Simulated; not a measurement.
# O2La2S, PBE: a self-consistent calculation at fixed positions

Program: an electronic-structure code (development build), plane waves with its own PAW datasets. The cell is strained, with displaced atoms. It was generated, and needn't be a real material.

## Input

Lengths are in Å, energies in eV and positions fractional. Keys for the starting density, mixing and convergence are left out.

```yaml
crystal:
  lattice:
    - [4.149317, -0.002512, -0.026676]
    - [-2.076834, 3.582838, 0.040467]
    - [-0.045717, 0.053684, 7.223186]
  atoms:
    - { symbol: O, position: [0.64333, 0.321686, 0.633867] }
    - { symbol: O, position: [0.336917, 0.643577, 0.36997] }
    - { symbol: La, position: [0.68127, 0.359456, 0.288817] }
    - { symbol: La, position: [0.35741, 0.662864, 0.7307] }
    - { symbol: S, position: [0.00098, 0.978899, 0.995237] }
kpoints:
  mp_grid: { grid: [5, 5, 3], shift: [0.0, 0.0, 0.0] }
magnetization:
  spin_polarized: false
scf:
  occupations: { method: tetrahedron }
  lower_state_search: "off"
hamiltonian:
  pseudopotentials: { kind: paw }
  xc: pbe
basis:
  ecutwfc: 420
```

## Result

- Free energy: -14547.6883 eV per cell, -2909.5377 eV per atom (its zero depends on the PAW datasets)
- Valence electrons: 40
- k-points at the start of the run: 38
- Spin: not polarised

Electrons near each atom are the smooth valence density's integral over a sphere (radii in Å: O 0.95, La 1.40, S 1.32). The spheres may overlap, only waves up to 11 Å⁻¹ are summed, and the values aren't ionic charges.

| Atom | Electrons |
|---|---|
| O 1 | 5.63 |
| O 2 | 5.63 |
| La 3 | 8.18 |
| La 4 | 8.16 |
| S 5 | 5.34 |

Long-wave Fourier components of the smooth valence density, as the integral over the cell of the density times exp(-iG·r), in electrons:

| h k l | d, Å | Re | Im |
|---|---|---|---|
| 0 0 1 | 7.222 | -5.71 | 0.46 |
| 0 0 2 | 3.611 | -7.12 | 1.44 |
| 1 -1 0 | 3.592 | -4.63 | -0.09 |
| 1 0 0 | 3.588 | -7.80 | 0.28 |
| 0 1 0 | 3.581 | -7.97 | 0.29 |
| 1 -1 -1 | 3.240 | 7.97 | -0.30 |
| 0 1 1 | 3.228 | 6.20 | 2.27 |
| 1 0 -1 | 3.218 | 5.88 | 1.01 |
| 1 0 1 | 3.209 | 9.22 | -1.53 |
| 1 -1 1 | 3.193 | 4.61 | -0.01 |
| 0 1 -1 | 3.189 | 8.57 | -0.06 |
| 1 -1 -2 | 2.571 | 9.77 | -0.55 |
| 0 1 2 | 2.562 | 0.37 | -1.13 |
| 1 0 -2 | 2.550 | 0.45 | -0.65 |

This state isn't known to be the ground state.
